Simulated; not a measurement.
# O4TaHg, B3LYP: a self-consistent calculation at fixed positions

Program: an electronic-structure code (development build), plane waves with its own PAW datasets. The cell is a known structure type with other elements put in, then strained and with its atoms displaced. It was generated, and needn't be a real material.

## Input

Lengths are in Å, energies in eV and positions fractional. Keys for the starting density, mixing and convergence are left out.

```yaml
crystal:
  lattice:
    - [3.42379, 3.324027, -0.046593]
    - [3.408228, -3.30807, 0.082758]
    - [-0.018095, 0.066366, -3.358749]
  atoms:
    - { symbol: O, position: [0.152402, 0.132589, 0.482717] }
    - { symbol: O, position: [0.842621, 0.899105, 0.528032] }
    - { symbol: Ta, position: [0.496461, 0.535292, 0.510724] }
    - { symbol: O, position: [0.26369, 0.736851, 0.971825] }
    - { symbol: O, position: [0.719015, 0.287518, 0.005638] }
    - { symbol: Hg, position: [0.977257, 0.012072, 0.010935] }
kpoints:
  mp_grid: { grid: [2, 2, 3], shift: [0, 0, 0] }
magnetization:
  spin_polarized: false
scf:
  occupations: { method: gaussian, width: 0.1931 }
hamiltonian:
  pseudopotentials: { kind: paw }
  xc: b3lyp
basis:
  ecutwfc: 420
```

## Result

The hybrid ran on the mesh above. Its free energy and density were then corrected to a 4×4×5 mesh, by adding the change that a BLYP run showed between the two meshes.

- Free energy: -26038.0731 eV per cell, -4339.6789 eV per atom (its zero depends on the PAW datasets)
- Valence electrons: 57
- k-points at the start of the run: 8
- Spin: not polarised

Electrons near each atom are the smooth valence density's integral over a sphere (radii in Å: O 0.95, Ta 1.40, Hg 1.40). The spheres may overlap, only waves up to 11 Å⁻¹ are summed, and the values aren't ionic charges.

| Atom | Electrons |
|---|---|
| O 1 | 5.78 |
| O 2 | 5.89 |
| Ta 3 | 10.61 |
| O 4 | 5.80 |
| O 5 | 5.84 |
| Hg 6 | 20.44 |

Long-wave Fourier components of the smooth valence density, as its integral over the cell times exp(-iG·r), in electrons:

| h k l | d, Å | Re | Im |
|---|---|---|---|
| 1 0 0 | 4.769 | 11.2 | 2.07 |
| 0 1 0 | 4.745 | 13.3 | 0.10 |
| 1 1 0 | 3.416 | 28.7 | -0.64 |
| 0 0 1 | 3.357 | 6.25 | 0.57 |
| 1 -1 0 | 3.314 | 19.9 | 4.43 |
| 0 1 -1 | 2.788 | 11.4 | -0.54 |
| 1 0 1 | 2.772 | 11.2 | 0.67 |
| 1 0 -1 | 2.719 | 10.9 | 2.73 |
| 0 1 1 | 2.696 | 7.29 | -2.27 |
| 1 1 -1 | 2.407 | 14.7 | 1.17 |
| 1 -1 1 | 2.406 | -9.60 | -1.46 |
| 2 0 0 | 2.385 | 4.33 | 2.14 |
| 1 1 1 | 2.381 | 12.8 | 1.59 |
| 0 2 0 | 2.373 | 7.68 | -2.56 |

This state isn't known to be the ground state.
